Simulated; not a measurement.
# Ni3Cr3P3, a composed functional: a self-consistent calculation at fixed positions

Program: an electronic-structure code (development build), plane waves with its own PAW datasets. The cell is a known structure type with other elements put in, then strained and with its atoms displaced. It was generated, and needn't be a real material.

## Input

Lengths are in Å, energies in eV and positions fractional. Keys for the starting density, mixing and convergence are left out.

```yaml
crystal:
  lattice:
    - [6.000066, 0.010493, -6.3e-05]
    - [-2.990946, 5.111741, -0.020994]
    - [-3.8e-05, -0.014538, 3.540875]
  atoms:
    - { symbol: Ni, position: [0.24526, 0.996181, 0.029644] }
    - { symbol: Ni, position: [0.730645, 0.737515, 0.99739] }
    - { symbol: Ni, position: [0.988483, 0.275338, 0.994268] }
    - { symbol: Cr, position: [0.55483, 0.999926, 0.515991] }
    - { symbol: Cr, position: [0.409477, 0.408467, 0.561558] }
    - { symbol: Cr, position: [0.992883, 0.556714, 0.520656] }
    - { symbol: P, position: [0.977584, 0.983696, 0.516169] }
    - { symbol: P, position: [0.346034, 0.667156, 0.005077] }
    - { symbol: P, position: [0.691578, 0.337367, 0.98672] }
kpoints:
  mp_grid: { grid: [2, 2, 3], shift: [0, 0, 0] }
magnetization:
  spin_polarized: false
scf:
  occupations: { method: fermi_dirac }
hamiltonian:
  pseudopotentials: { kind: paw }
  xc: { preset: r2scan0, exx: 0.103 }
basis:
  ecutwfc: 500
```

## Result

The hybrid ran on the mesh above. Its free energy and density were then corrected to a 4×4×5 mesh, by adding the change that an r2SCAN run showed between the two meshes.

- Free energy: -29955.0809 eV per cell, -3328.3423 eV per atom (its zero depends on the PAW datasets)
- Valence electrons: 111
- k-points at the start of the run: 8
- Spin: not polarised

Electrons near each atom are the smooth valence density's integral over a sphere (radii in Å: Ni 1.38, Cr 1.40, P 1.39). The spheres may overlap, only waves up to 11 Å⁻¹ are summed, and the values aren't ionic charges.

| Atom | Electrons |
|---|---|
| Ni 1 | 18.06 |
| Ni 2 | 18.34 |
| Ni 3 | 18.48 |
| Cr 4 | 13.51 |
| Cr 5 | 13.48 |
| Cr 6 | 13.57 |
| P 7 | 4.95 |
| P 8 | 5.29 |
| P 9 | 5.51 |

Long-wave Fourier components of the smooth valence density, as its integral over the cell times exp(-iG·r), in electrons:

| h k l | d, Å | Re | Im |
|---|---|---|---|
| 1 0 0 | 5.184 | 5.49 | 0.06 |
| 1 -1 0 | 5.168 | 2.04 | 0.07 |
| 0 1 0 | 5.117 | 2.96 | -1.40 |
| 0 0 1 | 3.541 | 15.9 | 4.81 |
| 2 -1 0 | 3.000 | -24.1 | 10.5 |
| 1 1 0 | 2.970 | -22.6 | -15.5 |
| 1 -2 0 | 2.961 | -18.0 | -18.2 |
| 1 0 -1 | 2.929 | 17.2 | 4.30 |
| 1 -1 1 | 2.927 | 12.9 | 2.83 |
| 0 1 -1 | 2.923 | 11.3 | 7.43 |
| 1 0 1 | 2.918 | 14.2 | 0.06 |
| 1 -1 -1 | 2.915 | 18.3 | -0.63 |
| 0 1 1 | 2.901 | 15.2 | -3.85 |
| 2 0 0 | 2.592 | 5.81 | 1.78 |

This state isn't known to be the ground state.
